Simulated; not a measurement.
# In2N2Sc6, r2SCAN: a self-consistent calculation at fixed positions

Program: an electronic-structure code (development build), plane waves with its own PAW datasets. The cell is strained, with displaced atoms. It was generated, and needn't be a real material.

## Input

Lengths are in Å, energies in eV and positions fractional. Keys for the starting density, mixing and convergence are left out.

```yaml
crystal:
  lattice:
    - [4.286681, 0.053417, -4.496975]
    - [-0.019358, 4.512845, -0.072775]
    - [4.443821, -0.092133, 4.654116]
  atoms:
    - { symbol: In, position: [0.007946, 0.998964, 0.001846] }
    - { symbol: In, position: [0.493614, 0.00846, 0.498279] }
    - { symbol: "N", position: [0.000777, 0.502881, 0.501564] }
    - { symbol: "N", position: [0.48528, 0.503283, 0.005669] }
    - { symbol: Sc, position: [0.240763, 0.497, 0.244024] }
    - { symbol: Sc, position: [0.746226, 0.503274, 0.755089] }
    - { symbol: Sc, position: [0.249276, 0.491784, 0.74621] }
    - { symbol: Sc, position: [0.744887, 0.499205, 0.247141] }
    - { symbol: Sc, position: [0.005835, 0.013431, 0.491506] }
    - { symbol: Sc, position: [0.505885, 0.981081, 0.007437] }
kpoints:
  mp_grid: { grid: [3, 4, 3], shift: [0.5, 0.5, 0.0] }
magnetization:
  spin_polarized: false
scf:
  occupations: { method: fermi_dirac }
  lower_state_search: "off"
hamiltonian:
  pseudopotentials: { kind: paw }
  xc: r2scan
basis:
  ecutwfc: 500
```

## Result

- Free energy: -24849.2677 eV per cell, -2484.9268 eV per atom (its zero depends on the PAW datasets)
- Energy extrapolated to zero smearing: -24849.1871 eV per cell
- Valence electrons: 102
- k-points at the start of the run: 18
- Spin: not polarised

Electrons near each atom are the smooth valence density's integral over a sphere (radii in Å: In 1.40, N 1.02, Sc 1.40). The spheres may overlap, only waves up to 11 Å⁻¹ are summed, and the values aren't ionic charges.

| Atom | Electrons |
|---|---|
| In 1 | 11.67 |
| In 2 | 11.66 |
| N 3 | 4.93 |
| N 4 | 4.96 |
| Sc 5 | 9.65 |
| Sc 6 | 9.56 |
| Sc 7 | 9.74 |
| Sc 8 | 9.70 |
| Sc 9 | 9.63 |
| Sc 10 | 9.65 |

Long-wave Fourier components of the smooth valence density, as the integral over the cell of the density times exp(-iG·r), in electrons:

| h k l | d, Å | Re | Im |
|---|---|---|---|
| 0 0 1 | 6.426 | 0.60 | -1.33 |
| 1 0 0 | 6.205 | 0.08 | -1.46 |
| 1 0 -1 | 4.572 | -5.00 | 0.70 |
| 0 1 0 | 4.511 | -5.12 | -0.48 |
| 1 0 1 | 4.363 | -4.94 | 0.20 |
| 0 1 -1 | 3.742 | -0.54 | 2.91 |
| 1 1 0 | 3.677 | -0.74 | -1.42 |
| 0 1 1 | 3.644 | -0.41 | 1.25 |
| 1 -1 0 | 3.621 | 0.66 | 0.58 |
| 1 1 -1 | 3.263 | 10.5 | 0.04 |
| 0 0 2 | 3.213 | 10.1 | -0.90 |
| 1 -1 -1 | 3.161 | 9.99 | 0.77 |
| 1 -1 1 | 3.149 | 10.0 | 1.67 |
| 1 1 1 | 3.124 | 9.86 | -0.56 |

This state isn't known to be the ground state.
